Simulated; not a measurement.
# P4Y4, r2SCAN: a self-consistent calculation at fixed positions

Program: an electronic-structure code (development build), plane waves with its own PAW datasets. The cell is disordered. It was generated, and needn't be a real material.

## Input

Lengths are in Å, energies in eV and positions fractional. Keys for the starting density, mixing and convergence are left out.

```yaml
crystal:
  lattice:
    - [6.162968, -0.758782, 0.475759]
    - [-1.103764, 5.578803, -0.01827]
    - [-1.194656, -0.896648, 5.557112]
  atoms:
    - { symbol: P, position: [0.317859, 0.131897, 0.402608] }
    - { symbol: P, position: [0.656765, 0.548967, 0.31032] }
    - { symbol: P, position: [0.909928, 0.14824, 0.044924] }
    - { symbol: P, position: [0.034013, 0.573084, 0.317702] }
    - { symbol: "Y", position: [0.427537, 0.705923, 0.659207] }
    - { symbol: "Y", position: [0.889822, 0.120289, 0.52994] }
    - { symbol: "Y", position: [0.934249, 0.662629, 0.852845] }
    - { symbol: "Y", position: [0.351602, 0.211344, 0.930424] }
kpoints:
  mp_grid: { grid: [3, 4, 3], shift: [0.0, 0.5, 0.0] }
magnetization:
  spin_polarized: false
scf:
  occupations: { method: gaussian, width: 0.1834 }
  lower_state_search: "off"
hamiltonian:
  pseudopotentials: { kind: paw }
  xc: r2scan
basis:
  ecutwfc: 500
```

## Result

- Free energy: -18480.0830 eV per cell, -2310.0104 eV per atom (its zero depends on the PAW datasets)
- Energy extrapolated to zero smearing: -18480.0340 eV per cell
- Valence electrons: 64
- k-points at the start of the run: 18
- Spin: not polarised

Electrons near each atom are the smooth valence density's integral over a sphere (radii in Å: P 1.39, Y 1.40). The spheres may overlap, only waves up to 11 Å⁻¹ are summed, and the values aren't ionic charges.

| Atom | Electrons |
|---|---|
| P 1 | 4.35 |
| P 2 | 4.50 |
| P 3 | 4.50 |
| P 4 | 4.55 |
| Y 5 | 8.92 |
| Y 6 | 8.89 |
| Y 7 | 8.90 |
| Y 8 | 8.92 |

Long-wave Fourier components of the smooth valence density, as its integral over the cell times exp(-iG·r), in electrons:

| h k l | d, Å | Re | Im |
|---|---|---|---|
| 1 0 0 | 5.843 | 4.99 | -0.93 |
| 0 0 1 | 5.644 | -2.49 | 9.04 |
| 0 1 0 | 5.334 | -0.59 | -1.61 |
| 1 -1 0 | 4.805 | 4.47 | -0.96 |
| 1 0 -1 | 4.423 | -1.56 | -1.06 |
| 0 1 -1 | 4.229 | 4.20 | -3.36 |
| 1 0 1 | 3.773 | 3.34 | -4.61 |
| 1 -1 1 | 3.685 | 0.58 | -12.7 |
| 1 -1 -1 | 3.633 | 4.59 | -12.6 |
| 0 1 1 | 3.600 | -8.17 | -2.32 |
| 1 1 0 | 3.419 | -1.60 | -1.38 |
| 1 1 -1 | 3.215 | -9.75 | 6.67 |
| 2 -1 0 | 3.014 | -7.96 | -1.39 |
| 2 0 0 | 2.922 | 6.34 | 17.9 |

This state isn't known to be the ground state.
